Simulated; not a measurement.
# Co6MgC4, a composed functional: a self-consistent calculation at fixed positions

Program: an electronic-structure code (development build), plane waves with its own PAW datasets. The cell is a known structure type with other elements put in, then strained and with its atoms displaced. It was generated, and needn't be a real material.

## Input

Lengths are in Å, energies in eV and positions fractional. Keys for the starting density, mixing and convergence are left out.

```yaml
crystal:
  lattice:
    - [2.997659, 5.345259, -0.05116]
    - [-2.956887, 5.321719, 0.017472]
    - [-0.0351, -0.009947, 3.070988]
  atoms:
    - { symbol: Co, position: [0.533874, 0.931133, 0.993851] }
    - { symbol: Co, position: [0.929366, 0.533873, 0.997215] }
    - { symbol: Co, position: [0.523731, 0.540424, 0.009636] }
    - { symbol: Co, position: [0.208265, 0.590773, 0.492373] }
    - { symbol: Co, position: [0.607182, 0.199483, 0.499899] }
    - { symbol: Co, position: [0.197744, 0.194664, 0.489589] }
    - { symbol: Mg, position: [0.002174, 0.998981, 0.970332] }
    - { symbol: C, position: [0.816909, 0.368914, 0.505631] }
    - { symbol: C, position: [0.367516, 0.813791, 0.511745] }
    - { symbol: C, position: [0.809097, 0.817618, 0.517843] }
    - { symbol: C, position: [0.334124, 0.33608, 0.005735] }
kpoints:
  mp_grid: { grid: [4, 4, 6], shift: [0.5, 0.0, 0.5] }
magnetization:
  spin_polarized: false
scf:
  occupations: { method: fermi_dirac }
  lower_state_search: "off"
hamiltonian:
  pseudopotentials: { kind: paw }
  xc: { exchange: rpbe, correlation: pbe }
basis:
  ecutwfc: 420
```

## Result

- Free energy: -33717.8584 eV per cell, -3065.2599 eV per atom (its zero depends on the PAW datasets)
- Energy extrapolated to zero smearing: -33717.7299 eV per cell
- Valence electrons: 128
- k-points at the start of the run: 48
- Spin: not polarised

Electrons near each atom are the smooth valence density's integral over a sphere (radii in Å: Co 1.39, Mg 1.40, C 1.06). The spheres may overlap, only waves up to 11 Å⁻¹ are summed, and the values aren't ionic charges.

| Atom | Electrons |
|---|---|
| Co 1 | 17.49 |
| Co 2 | 17.46 |
| Co 3 | 17.52 |
| Co 4 | 17.71 |
| Co 5 | 17.67 |
| Co 6 | 17.66 |
| Mg 7 | 9.44 |
| C 8 | 3.73 |
| C 9 | 3.77 |
| C 10 | 3.73 |
| C 11 | 3.90 |

Long-wave Fourier components of the smooth valence density, as its integral over the cell times exp(-iG·r), in electrons:

| h k l | d, Å | Re | Im |
|---|---|---|---|
| 1 1 0 | 5.333 | -10.2 | 5.61 |
| 1 0 0 | 5.215 | -11.9 | -6.89 |
| 0 1 0 | 5.181 | -11.3 | -6.24 |
| 0 0 1 | 3.070 | 2.26 | 0.28 |
| 2 1 0 | 3.063 | -9.56 | -1.99 |
| 1 2 0 | 3.042 | -7.95 | -1.78 |
| 1 -1 0 | 2.977 | -7.39 | 2.60 |
| 1 0 -1 | 2.673 | -3.23 | 19.1 |
| 1 1 -1 | 2.668 | -5.34 | -21.2 |
| 2 2 0 | 2.667 | 16.3 | 21.2 |
| 0 1 1 | 2.661 | -5.54 | 25.0 |
| 1 1 1 | 2.654 | -5.23 | -20.5 |
| 0 1 -1 | 2.622 | -3.79 | 19.8 |
| 1 0 1 | 2.619 | -6.26 | 21.7 |

This state isn't known to be the ground state.
